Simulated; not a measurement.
# KNa4P2, a composed functional: a self-consistent calculation at fixed positions

Program: an electronic-structure code (development build), plane waves with its own PAW datasets. The cell is a known structure type with other elements put in, at an estimated volume. It was generated, and needn't be a real material.

## Input

Lengths are in Å, energies in eV and positions fractional. Keys for the starting density, mixing and convergence are left out.

```yaml
crystal:
  lattice:
    - [2.950504, 5.110422, 0.0]
    - [-2.950504, 5.110422, 0.0]
    - [-2.950504, 1.703471, 9.343006]
  atoms:
    - { symbol: K, position: [0.0, 0.0, 0.0] }
    - { symbol: Na, position: [0.3921, 0.2158, 0.1763] }
    - { symbol: Na, position: [0.6079, 0.7842, 0.8237] }
    - { symbol: P, position: [0.0884, 0.8232, 0.2652] }
    - { symbol: P, position: [0.9116, 0.1768, 0.7348] }
    - { symbol: Na, position: [0.208, 0.584, 0.624] }
    - { symbol: Na, position: [0.792, 0.416, 0.376] }
kpoints:
  mp_grid: { grid: [4, 4, 2], shift: [0.0, 0.5, 0.5] }
magnetization:
  spin_polarized: false
scf:
  occupations: { method: fermi_dirac, width: 0.0289 }
  lower_state_search: "off"
hamiltonian:
  pseudopotentials: { kind: paw }
  xc:
    exchange: { pbe: { weight: 1.0, kappa: 0.791, mu: 0.2316 } }
    correlation: { pbe: { weight: 1.0, beta: 0.0745 } }
total_charge: -2
basis:
  ecutwfc: 420
```

## Result

- Free energy: -8997.2737 eV per cell, -1285.3248 eV per atom (its zero depends on the PAW datasets)
- Energy extrapolated to zero smearing: -8997.2684 eV per cell
- Valence electrons: 57
- k-points at the start of the run: 10
- Spin: not polarised

Electrons near each atom are the smooth valence density's integral over a sphere (radii in Å: K 1.40, Na 1.40, P 1.39). The spheres may overlap, only waves up to 11 Å⁻¹ are summed, and the values aren't ionic charges.

| Atom | Electrons |
|---|---|
| K 1 | 8.17 |
| Na 2 | 8.21 |
| Na 3 | 8.21 |
| P 4 | 4.28 |
| P 5 | 4.28 |
| Na 6 | 8.18 |
| Na 7 | 8.18 |

Long-wave Fourier components of the smooth valence density, as its integral over the cell times exp(-iG·r), in electrons:

| h k l | d, Å | Re | Im |
|---|---|---|---|
| 0 0 1 | 9.343 | 2.81 | 0.00 |
| 0 1 1 | 5.027 | 5.50 | 0.00 |
| 1 0 0 | 5.027 | 5.45 | 0.00 |
| 1 1 0 | 5.027 | 5.45 | 0.00 |
| 0 1 0 | 4.801 | 0.08 | 0.00 |
| 1 1 1 | 4.801 | 0.04 | 0.00 |
| 1 0 -1 | 4.801 | 0.04 | 0.00 |
| 0 0 2 | 4.671 | -9.20 | 0.00 |
| 0 1 2 | 4.129 | -3.61 | 0.00 |
| 1 0 1 | 4.129 | -3.63 | 0.00 |
| 1 1 -1 | 4.129 | -3.63 | 0.00 |
| 0 1 -1 | 3.777 | 28.7 | 0.00 |
| 1 0 -2 | 3.777 | 28.6 | 0.00 |
| 1 1 2 | 3.777 | 28.6 | 0.00 |

This state isn't known to be the ground state.
